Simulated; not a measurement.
# S6Tl4Sn2, a composed functional: a self-consistent calculation at fixed positions

Program: an electronic-structure code (development build), plane waves with its own PAW datasets. The cell matches entry 1540278 of the Crystallography Open Database, at 1.016 times its volume per atom.

## Input

Lengths are in Å, energies in eV and positions fractional. Keys for the starting density, mixing and convergence are left out.

```yaml
crystal:
  lattice:
    - [0.0, 3.856725, 0.0]
    - [11.586761, -1.928362, 0.0]
    - [0.523113, 0.0, -7.40649]
  atoms:
    - { symbol: S, position: [0.087, 0.174, 0.9884] }
    - { symbol: S, position: [0.913, 0.826, 0.0116] }
    - { symbol: Tl, position: [0.5059, 0.0118, 0.7475] }
    - { symbol: Tl, position: [0.4941, 0.9882, 0.2525] }
    - { symbol: Tl, position: [0.3364, 0.6728, 0.7875] }
    - { symbol: Tl, position: [0.6636, 0.3272, 0.2125] }
    - { symbol: Sn, position: [0.1491, 0.2982, 0.7188] }
    - { symbol: Sn, position: [0.8509, 0.7018, 0.2812] }
    - { symbol: S, position: [0.0894, 0.1788, 0.472] }
    - { symbol: S, position: [0.9106, 0.8212, 0.528] }
    - { symbol: S, position: [0.7141, 0.4282, 0.712] }
    - { symbol: S, position: [0.2859, 0.5718, 0.288] }
kpoints:
  mp_grid: { grid: [5, 2, 3], shift: [0.5, 0.5, 0.0] }
magnetization:
  spin_polarized: false
scf:
  occupations: { method: fermi_dirac, width: 0.0521 }
  lower_state_search: "off"
hamiltonian:
  pseudopotentials: { kind: paw }
  xc: { exchange: slater, correlation: lda }
basis:
  ecutwfc: 420
```

## Result

- Free energy: -61566.4624 eV per cell, -5130.5385 eV per atom (its zero depends on the PAW datasets)
- Energy extrapolated to zero smearing: -61566.4624 eV per cell
- Valence electrons: 116
- k-points at the start of the run: 15
- Spin: not polarised

Electrons near each atom are the smooth valence density's integral over a sphere (radii in Å: S 1.32, Tl 1.40, Sn 1.40). The spheres may overlap, only waves up to 11 Å⁻¹ are summed, and the values aren't ionic charges.

| Atom | Electrons |
|---|---|
| S 1 | 5.22 |
| S 2 | 5.22 |
| Tl 3 | 11.14 |
| Tl 4 | 11.14 |
| Tl 5 | 11.15 |
| Tl 6 | 11.15 |
| Sn 7 | 12.43 |
| Sn 8 | 12.43 |
| S 9 | 5.23 |
| S 10 | 5.23 |
| S 11 | 5.27 |
| S 12 | 5.27 |

Long-wave Fourier components of the smooth valence density, as its integral over the cell times exp(-iG·r), in electrons:

| h k l | d, Å | Re | Im |
|---|---|---|---|
| 0 1 0 | 11.558 | 5.09 | 0.00 |
| 0 0 1 | 7.407 | -2.20 | 0.00 |
| 0 1 1 | 6.446 | 9.59 | 0.00 |
| 0 1 -1 | 6.045 | -7.23 | 0.00 |
| 0 2 0 | 5.779 | -15.9 | 0.00 |
| 0 2 1 | 4.720 | -1.01 | 0.00 |
| 0 2 -1 | 4.408 | 0.26 | 0.00 |
| 0 3 0 | 3.853 | 33.0 | 0.00 |
| 1 0 0 | 3.804 | -3.82 | 0.00 |
| 1 -1 0 | 3.804 | -3.82 | 0.00 |
| 0 0 2 | 3.703 | -41.2 | 0.00 |
| 0 1 2 | 3.601 | -4.69 | 0.00 |
| 0 3 1 | 3.521 | 1.69 | 0.00 |
| 0 1 -2 | 3.457 | 17.8 | 0.00 |

This state isn't known to be the ground state.
